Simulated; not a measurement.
# Na4Li2Cl10, r2SCAN: a self-consistent calculation at fixed positions

Program: an electronic-structure code (development build), plane waves with its own PAW datasets. The cell is a known structure type with other elements put in, at an estimated volume, with no exact symmetry. It was generated, and needn't be a real material.

## Input

Lengths are in Å, energies in eV and positions fractional. Keys for the starting density, mixing and convergence are left out.

```yaml
crystal:
  lattice:
    - [7.44667396, 0.15438886, 0.04604974]
    - [0.16837451, 6.4532409, -0.10092269]
    - [-0.03688349, -0.15499883, 8.36882933]
  atoms:
    - { symbol: Na, position: [0.486471, 0.020853, 0.18578] }
    - { symbol: Na, position: [0.03103, 0.5077, 0.464889] }
    - { symbol: Na, position: [0.548135, 0.008678, 0.701493] }
    - { symbol: Na, position: [0.885719, 0.541793, 0.917741] }
    - { symbol: Li, position: [0.340111, 0.571219, 0.884061] }
    - { symbol: Li, position: [0.079809, 0.028023, 0.822591] }
    - { symbol: Cl, position: [0.537571, 0.50657, 0.463628] }
    - { symbol: Cl, position: [0.00728, 0.967743, 0.177696] }
    - { symbol: Cl, position: [0.159932, 0.717418, 0.71289] }
    - { symbol: Cl, position: [0.900681, 0.233579, 0.689957] }
    - { symbol: Cl, position: [0.682201, 0.74921, 0.445251] }
    - { symbol: Cl, position: [0.346568, 0.187731, 0.440554] }
    - { symbol: Cl, position: [0.166848, 0.665729, 0.161261] }
    - { symbol: Cl, position: [0.84954, 0.249821, 0.159134] }
    - { symbol: Cl, position: [0.331472, 0.25731, 0.926089] }
    - { symbol: Cl, position: [0.599997, 0.772299, 0.949124] }
kpoints:
  mp_grid: { grid: [3, 3, 2], shift: [0.0, 0.5, 0.0] }
magnetization:
  spin_polarized: false
scf:
  occupations: { method: fermi_dirac }
  lower_state_search: "off"
hamiltonian:
  pseudopotentials: { kind: paw }
  xc: r2scan
basis:
  ecutwfc: 500
```

## Result

- Free energy: -17223.2669 eV per cell, -1076.4542 eV per atom (its zero depends on the PAW datasets)
- Energy extrapolated to zero smearing: -17223.2669 eV per cell
- Valence electrons: 112
- k-points at the start of the run: 10
- Spin: not polarised

Electrons near each atom are the smooth valence density's integral over a sphere (radii in Å: Na 1.40, Li 1.40, Cl 1.28). The spheres may overlap, only waves up to 11 Å⁻¹ are summed, and the values aren't ionic charges.

| Atom | Electrons |
|---|---|
| Na 1 | 8.24 |
| Na 2 | 8.18 |
| Na 3 | 8.20 |
| Na 4 | 8.25 |
| Li 5 | 3.23 |
| Li 6 | 2.91 |
| Cl 7 | 6.33 |
| Cl 8 | 6.25 |
| Cl 9 | 6.30 |
| Cl 10 | 6.26 |
| Cl 11 | 6.38 |
| Cl 12 | 6.21 |
| Cl 13 | 6.22 |
| Cl 14 | 6.25 |
| Cl 15 | 6.28 |
| Cl 16 | 6.28 |

Long-wave Fourier components of the smooth valence density, as its integral over the cell times exp(-iG·r), in electrons:

| h k l | d, Å | Re | Im |
|---|---|---|---|
| 0 0 1 | 8.365 | 2.58 | 1.57 |
| 1 0 0 | 7.440 | 0.15 | -0.10 |
| 0 1 0 | 6.445 | -0.50 | 2.27 |
| 1 0 1 | 5.568 | 2.76 | -0.30 |
| 1 0 -1 | 5.551 | 4.48 | -0.22 |
| 0 1 -1 | 5.193 | 6.59 | 5.77 |
| 0 1 1 | 5.023 | 5.10 | -1.14 |
| 1 1 0 | 4.989 | -19.3 | -0.19 |
| 1 -1 0 | 4.763 | -16.4 | 0.18 |
| 1 1 -1 | 4.332 | 1.27 | 0.64 |
| 1 1 1 | 4.239 | 4.58 | -4.84 |
| 1 -1 1 | 4.188 | -4.96 | -4.26 |
| 0 0 2 | 4.183 | 1.64 | 0.98 |
| 1 -1 -1 | 4.091 | 1.44 | 1.73 |

This state isn't known to be the ground state.
